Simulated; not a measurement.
# Ge2VO2, a composed functional: a self-consistent calculation at fixed positions

Program: an electronic-structure code (development build), plane waves with its own PAW datasets. The cell is a known structure type with other elements put in, at an estimated volume. It was generated, and needn't be a real material.

## Input

Lengths are in Å, energies in eV and positions fractional. Keys for the starting density, mixing and convergence are left out.

```yaml
crystal:
  lattice:
    - [0.0, 3.094267, 0.0]
    - [3.957622, 0.0, 0.0]
    - [1.978811, 1.547134, -5.076072]
  atoms:
    - { symbol: Ge, position: [0.2869, 0.7869, 0.4262] }
    - { symbol: Ge, position: [0.7131, 0.2131, 0.5738] }
    - { symbol: V, position: [0.0, 0.5, 0.0], spin: 2.0 }
    - { symbol: O, position: [0.3578, 0.3578, 0.2844] }
    - { symbol: O, position: [0.6422, 0.6422, 0.7156] }
kpoints:
  mp_grid: { grid: [6, 5, 4], shift: [0, 0, 0] }
magnetization:
  spin_polarized: true
scf:
  occupations: { method: cold, width: 0.1464 }
hamiltonian:
  pseudopotentials: { kind: paw }
  xc:
    exchange: hjs_pbesol
    correlation: pbesol
    exx: { coeff: 0.228, omega: 0.196 }
basis:
  ecutwfc: 420
```

## Result

- Free energy: -12540.8454 eV per cell, -2508.1691 eV per atom (its zero depends on the PAW datasets)
- Energy extrapolated to zero smearing: -12540.8456 eV per cell
- Valence electrons: 53
- k-points at the start of the run: 62
- Spin: collinear
- Total spin moment of the cell: about 3.0 μB

Electrons near each atom are the smooth valence density's integral over a sphere (radii in Å: Ge 1.40, V 1.40, O 0.95). The spheres may overlap, only waves up to 11 Å⁻¹ are summed, and the values aren't ionic charges. The spin moments are the program's own, from other spheres that don't overlap.

| Atom | Electrons | Spin moment, μB |
|---|---|---|
| Ge 1 | 13.25 | 0.00 |
| Ge 2 | 13.25 | 0.00 |
| V 3 | 12.21 | 2.16 |
| O 4 | 5.82 | 0.01 |
| O 5 | 5.82 | 0.01 |

Long-wave Fourier components of the smooth valence density, as its integral over the cell times exp(-iG·r), in electrons:

| h k l | d, Å | Re | Im |
|---|---|---|---|
| 0 0 1 | 5.076 | -12.8 | 0.00 |
| 0 1 0 | 3.687 | -10.7 | 0.00 |
| 0 1 1 | 3.687 | -10.7 | 0.00 |
| 1 0 0 | 2.960 | -1.60 | 0.00 |
| 1 0 1 | 2.960 | -1.60 | 0.00 |
| 0 1 2 | 2.572 | -11.6 | 0.00 |
| 0 1 -1 | 2.572 | -11.6 | 0.00 |
| 0 0 2 | 2.538 | 10.5 | 0.00 |
| 1 1 1 | 2.438 | -16.3 | 0.00 |
| 1 -1 0 | 2.438 | -16.3 | 0.00 |
| 1 0 2 | 2.284 | 23.4 | 0.00 |
| 1 0 -1 | 2.284 | 23.4 | 0.00 |
| 1 1 0 | 2.197 | 6.14 | 0.00 |
| 1 1 2 | 2.197 | 6.14 | 0.00 |

This state isn't known to be the ground state.
